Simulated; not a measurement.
# Tb4In2Sb4, PBE: a self-consistent calculation at fixed positions

Program: an electronic-structure code (development build), plane waves with its own PAW datasets. The cell is a crystal's, with a point defect. It was generated, and needn't be a real material.

## Input

Lengths are in Å, energies in eV and positions fractional. Keys for the starting density, mixing and convergence are left out.

```yaml
crystal:
  lattice:
    - [7.717134, -0.176783, 0.01432]
    - [-0.176783, 7.719016, 0.11975]
    - [0.008216, 0.068708, 4.454043]
  atoms:
    - { symbol: Tb, position: [0.186204, 0.679144, 0.508815] }
    - { symbol: Tb, position: [0.325204, 0.180752, 0.500171] }
    - { symbol: In, position: [0.818848, 0.314651, 0.511278] }
    - { symbol: Tb, position: [0.689672, 0.831039, 0.492359] }
    - { symbol: Tb, position: [0.00315, 0.989676, 0.019883] }
    - { symbol: In, position: [0.506547, 0.504823, 0.033019] }
    - { symbol: Sb, position: [0.369895, 0.883736, 0.00097] }
    - { symbol: Sb, position: [0.122389, 0.372477, 0.01112] }
    - { symbol: Sb, position: [0.625353, 0.112656, 0.01816] }
    - { symbol: Sb, position: [0.85086, 0.624433, 0.012544] }
kpoints:
  mp_grid: { grid: [3, 3, 4], shift: [0.5, 0.5, 0.5] }
magnetization:
  spin_polarized: false
scf:
  occupations: { method: fermi_dirac }
  lower_state_search: "off"
hamiltonian:
  pseudopotentials: { kind: paw }
  xc: pbe
basis:
  ecutwfc: 420
```

## Result

- Free energy: -76893.4710 eV per cell, -7689.3471 eV per atom (its zero depends on the PAW datasets)
- Energy extrapolated to zero smearing: -76891.8401 eV per cell
- Valence electrons: 162
- k-points at the start of the run: 18
- Spin: not polarised

Electrons near each atom are the smooth valence density's integral over a sphere (radii in Å: Tb 1.40, In 1.40, Sb 1.40). The spheres may overlap, only waves up to 11 Å⁻¹ are summed, and the values aren't ionic charges.

| Atom | Electrons |
|---|---|
| Tb 1 | 16.88 |
| Tb 2 | 16.90 |
| In 3 | 11.40 |
| Tb 4 | 16.94 |
| Tb 5 | 16.98 |
| In 6 | 11.46 |
| Sb 7 | 13.40 |
| Sb 8 | 13.25 |
| Sb 9 | 13.35 |
| Sb 10 | 13.29 |

Long-wave Fourier components of the smooth valence density, as its integral over the cell times exp(-iG·r), in electrons:

| h k l | d, Å | Re | Im |
|---|---|---|---|
| 1 0 0 | 7.711 | 1.90 | -3.24 |
| 0 1 0 | 7.710 | 10.5 | 5.77 |
| 1 -1 0 | 5.582 | -3.21 | -0.64 |
| 1 1 0 | 5.331 | -13.3 | 4.17 |
| 0 0 1 | 4.452 | 16.2 | -6.17 |
| 0 1 1 | 3.909 | 2.78 | -2.91 |
| 1 0 1 | 3.864 | 7.83 | 5.65 |
| 2 0 0 | 3.856 | -14.3 | -3.00 |
| 0 2 0 | 3.855 | -5.71 | -1.47 |
| 1 0 -1 | 3.848 | 4.30 | 3.93 |
| 0 1 -1 | 3.805 | 2.80 | -1.68 |
| 2 -1 0 | 3.514 | -0.53 | 7.83 |
| 1 -1 -1 | 3.514 | 7.80 | 2.27 |
| 1 -2 0 | 3.513 | 7.46 | 1.20 |

This state isn't known to be the ground state.
